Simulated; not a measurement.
# GdTl, r2SCAN +U: a self-consistent calculation at fixed positions

Program: an electronic-structure code (development build), plane waves with its own PAW datasets. The cell is a known structure type with other elements put in, then strained and with its atoms displaced. It was generated, and needn't be a real material.

## Input

Lengths are in Å, energies in eV and positions fractional. Keys for the starting density, mixing and convergence are left out.

```yaml
crystal:
  lattice:
    - [3.751116, 0.024891, -0.017219]
    - [0.024891, 3.74173, 0.035884]
    - [-0.017219, 0.035884, 3.737599]
  atoms:
    - { symbol: Gd, position: [0.008778, 0.943931, 0.042824] }
    - { symbol: Tl, position: [0.499317, 0.537379, 0.47088] }
kpoints:
  mp_grid: { grid: [5, 5, 5], shift: [0.0, 0.5, 0.5] }
magnetization:
  spin_polarized: false
scf:
  occupations: { method: fermi_dirac }
hamiltonian:
  pseudopotentials: { kind: paw }
  xc: r2scan
  hubbard:
    projectors: atomic
    sites: [{ species: Gd, l: f, u: 6.15, j: 0.79 }]
basis:
  ecutwfc: 500
```

## Result

- Free energy: -20798.1575 eV per cell, -10399.0788 eV per atom (its zero depends on the PAW datasets)
- Energy extrapolated to zero smearing: -20798.1440 eV per cell
- Valence electrons: 31
- k-points at the start of the run: 63
- Spin: not polarised

Electrons near each atom are the smooth valence density's integral over a sphere (radii in Å: Gd 1.40, Tl 1.40). The spheres may overlap, only waves up to 11 Å⁻¹ are summed, and the values aren't ionic charges.

| Atom | Electrons |
|---|---|
| Gd 1 | 16.02 |
| Tl 2 | 11.51 |

Eigenvalues of the Hubbard occupation matrices (for one spin):

- Gd 1 4f: 0.00 0.00 0.00 0.98 0.99 0.99 0.99

Long-wave Fourier components of the smooth valence density, as its integral over the cell times exp(-iG·r), in electrons:

| h k l | d, Å | Re | Im |
|---|---|---|---|
| 1 0 0 | 3.751 | 3.88 | -0.73 |
| 0 1 0 | 3.741 | 3.39 | 6.31 |
| 0 0 1 | 3.737 | 3.62 | -4.88 |
| 0 1 1 | 2.670 | 15.5 | 0.49 |
| 1 1 0 | 2.667 | 15.0 | 1.42 |
| 1 0 -1 | 2.660 | 15.2 | 0.96 |
| 1 0 1 | 2.635 | 14.8 | -1.90 |
| 1 -1 0 | 2.631 | 14.4 | -2.33 |
| 0 1 -1 | 2.619 | 13.0 | 3.09 |
| 1 1 1 | 2.178 | 3.35 | 0.42 |
| 1 -1 -1 | 2.172 | 3.28 | -1.31 |
| 1 1 -1 | 2.163 | 2.52 | 5.84 |
| 1 -1 1 | 2.131 | 2.03 | -6.42 |
| 2 0 0 | 1.875 | 9.33 | -0.63 |

This state isn't known to be the ground state.
